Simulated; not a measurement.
# Ge4Se4, r2SCAN: a self-consistent calculation at fixed positions

Program: an electronic-structure code (development build), plane waves with its own PAW datasets. The cell is a known structure type with other elements put in, at an estimated volume, with no exact symmetry. It was generated, and needn't be a real material.

## Input

Lengths are in Å, energies in eV and positions fractional. Keys for the starting density, mixing and convergence are left out.

```yaml
crystal:
  lattice:
    - [10.79808456, -0.17786439, 0.1533285]
    - [-0.06213345, 3.74473301, -0.1127255]
    - [0.06312624, -0.13285501, 4.577444]
  atoms:
    - { symbol: Ge, position: [0.376989, 0.248025, 0.176738] }
    - { symbol: Ge, position: [0.123193, 0.768194, 0.677865] }
    - { symbol: Ge, position: [0.867839, 0.263176, 0.318371] }
    - { symbol: Ge, position: [0.623514, 0.727936, 0.85121] }
    - { symbol: Se, position: [0.145205, 0.261805, 0.122557] }
    - { symbol: Se, position: [0.366034, 0.741677, 0.599329] }
    - { symbol: Se, position: [0.642828, 0.257208, 0.401412] }
    - { symbol: Se, position: [0.862368, 0.741533, 0.891666] }
kpoints:
  mp_grid: { grid: [2, 5, 4], shift: [0.0, 0.5, 0.0] }
magnetization:
  spin_polarized: false
scf:
  occupations: { method: fermi_dirac }
  lower_state_search: "off"
hamiltonian:
  pseudopotentials: { kind: paw }
  xc: r2scan
basis:
  ecutwfc: 500
```

## Result

- Free energy: -39124.4991 eV per cell, -4890.5624 eV per atom (its zero depends on the PAW datasets)
- Energy extrapolated to zero smearing: -39124.4815 eV per cell
- Valence electrons: 120
- k-points at the start of the run: 22
- Spin: not polarised

Electrons near each atom are the smooth valence density's integral over a sphere (radii in Å: Ge 1.40, Se 1.40). The spheres may overlap, only waves up to 11 Å⁻¹ are summed, and the values aren't ionic charges.

| Atom | Electrons |
|---|---|
| Ge 1 | 12.63 |
| Ge 2 | 12.52 |
| Ge 3 | 12.66 |
| Ge 4 | 12.54 |
| Se 5 | 15.03 |
| Se 6 | 15.04 |
| Se 7 | 15.08 |
| Se 8 | 15.02 |

Long-wave Fourier components of the smooth valence density, as the integral over the cell of the density times exp(-iG·r), in electrons:

| h k l | d, Å | Re | Im |
|---|---|---|---|
| 1 0 0 | 10.791 | -0.99 | 0.64 |
| 2 0 0 | 5.395 | -10.6 | 0.52 |
| 0 0 1 | 4.570 | 0.36 | -2.06 |
| 1 0 1 | 4.249 | 10.3 | 1.54 |
| 1 0 -1 | 4.169 | 11.3 | 0.55 |
| 0 1 0 | 3.739 | -3.77 | -0.17 |
| 3 0 0 | 3.597 | -1.86 | -1.58 |
| 1 -1 0 | 3.568 | 0.84 | -2.74 |
| 2 0 1 | 3.534 | 7.34 | 2.02 |
| 1 1 0 | 3.498 | 1.10 | -1.87 |
| 2 0 -1 | 3.442 | -6.98 | -3.17 |
| 2 -1 0 | 3.120 | 5.32 | -3.60 |
| 2 1 0 | 3.028 | -3.97 | 2.90 |
| 0 1 -1 | 2.980 | 59.3 | 1.19 |

This state isn't known to be the ground state.
